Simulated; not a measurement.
# W2Cu2O8, revPBE: a self-consistent calculation at fixed positions

Program: an electronic-structure code (development build), plane waves with its own PAW datasets. The cell is a known structure type with other elements put in, at an estimated volume. It was generated, and needn't be a real material.

## Input

Lengths are in Å, energies in eV and positions fractional. Keys for the starting density, mixing and convergence are left out.

```yaml
crystal:
  lattice:
    - [4.84620802, 0.0, 0.0]
    - [0.0, 5.83217122, 0.0]
    - [-0.00707654, 0.0, 5.0654241]
  atoms:
    - { symbol: W, position: [0.0, 0.1808, 0.25] }
    - { symbol: W, position: [0.0, 0.8192, 0.75] }
    - { symbol: Cu, position: [0.5, 0.3215, 0.75] }
    - { symbol: Cu, position: [0.5, 0.6785, 0.25] }
    - { symbol: O, position: [0.2167, 0.1017, 0.5833] }
    - { symbol: O, position: [0.7833, 0.1017, 0.9167] }
    - { symbol: O, position: [0.7833, 0.8983, 0.4167] }
    - { symbol: O, position: [0.2167, 0.8983, 0.0833] }
    - { symbol: O, position: [0.2583, 0.39, 0.09] }
    - { symbol: O, position: [0.7417, 0.39, 0.41] }
    - { symbol: O, position: [0.7417, 0.61, 0.91] }
    - { symbol: O, position: [0.2583, 0.61, 0.59] }
kpoints:
  mp_grid: { grid: [4, 3, 4], shift: [0.5, 0.5, 0.0] }
magnetization:
  spin_polarized: false
scf:
  occupations: { method: fermi_dirac }
  lower_state_search: "off"
hamiltonian:
  pseudopotentials: { kind: paw }
  xc: revpbe
basis:
  ecutwfc: 420
```

## Result

- Free energy: -38592.7217 eV per cell, -3216.0601 eV per atom (its zero depends on the PAW datasets)
- Energy extrapolated to zero smearing: -38592.5999 eV per cell
- Valence electrons: 114
- k-points at the start of the run: 16
- Spin: not polarised

Electrons near each atom are the smooth valence density's integral over a sphere (radii in Å: W 1.40, Cu 1.40, O 0.95). The spheres may overlap, only waves up to 11 Å⁻¹ are summed, and the values aren't ionic charges.

| Atom | Electrons |
|---|---|
| W 1 | 12.70 |
| W 2 | 12.70 |
| Cu 3 | 18.43 |
| Cu 4 | 18.43 |
| O 5 | 5.68 |
| O 6 | 5.68 |
| O 7 | 5.68 |
| O 8 | 5.68 |
| O 9 | 5.63 |
| O 10 | 5.63 |
| O 11 | 5.63 |
| O 12 | 5.63 |

Long-wave Fourier components of the smooth valence density, as its integral over the cell times exp(-iG·r), in electrons:

| h k l | d, Å | Re | Im |
|---|---|---|---|
| 0 1 0 | 5.832 | -4.88 | 0.00 |
| 1 0 0 | 4.846 | -9.56 | 0.00 |
| 0 1 1 | 3.824 | 11.5 | 0.00 |
| 0 1 -1 | 3.824 | -11.5 | 0.00 |
| 1 1 0 | 3.727 | 24.9 | 0.00 |
| 1 -1 0 | 3.727 | 24.9 | 0.00 |
| 1 1 -1 | 3.004 | 36.8 | 0.00 |
| 1 -1 -1 | 3.004 | -36.8 | 0.00 |
| 1 1 1 | 3.001 | -37.9 | 0.00 |
| 1 -1 1 | 3.001 | 37.9 | 0.00 |
| 0 2 0 | 2.916 | -18.3 | 0.00 |
| 0 0 2 | 2.533 | -23.6 | 0.00 |
| 0 2 1 | 2.527 | -13.9 | 0.00 |
| 0 2 -1 | 2.527 | 13.9 | 0.00 |

This state isn't known to be the ground state.
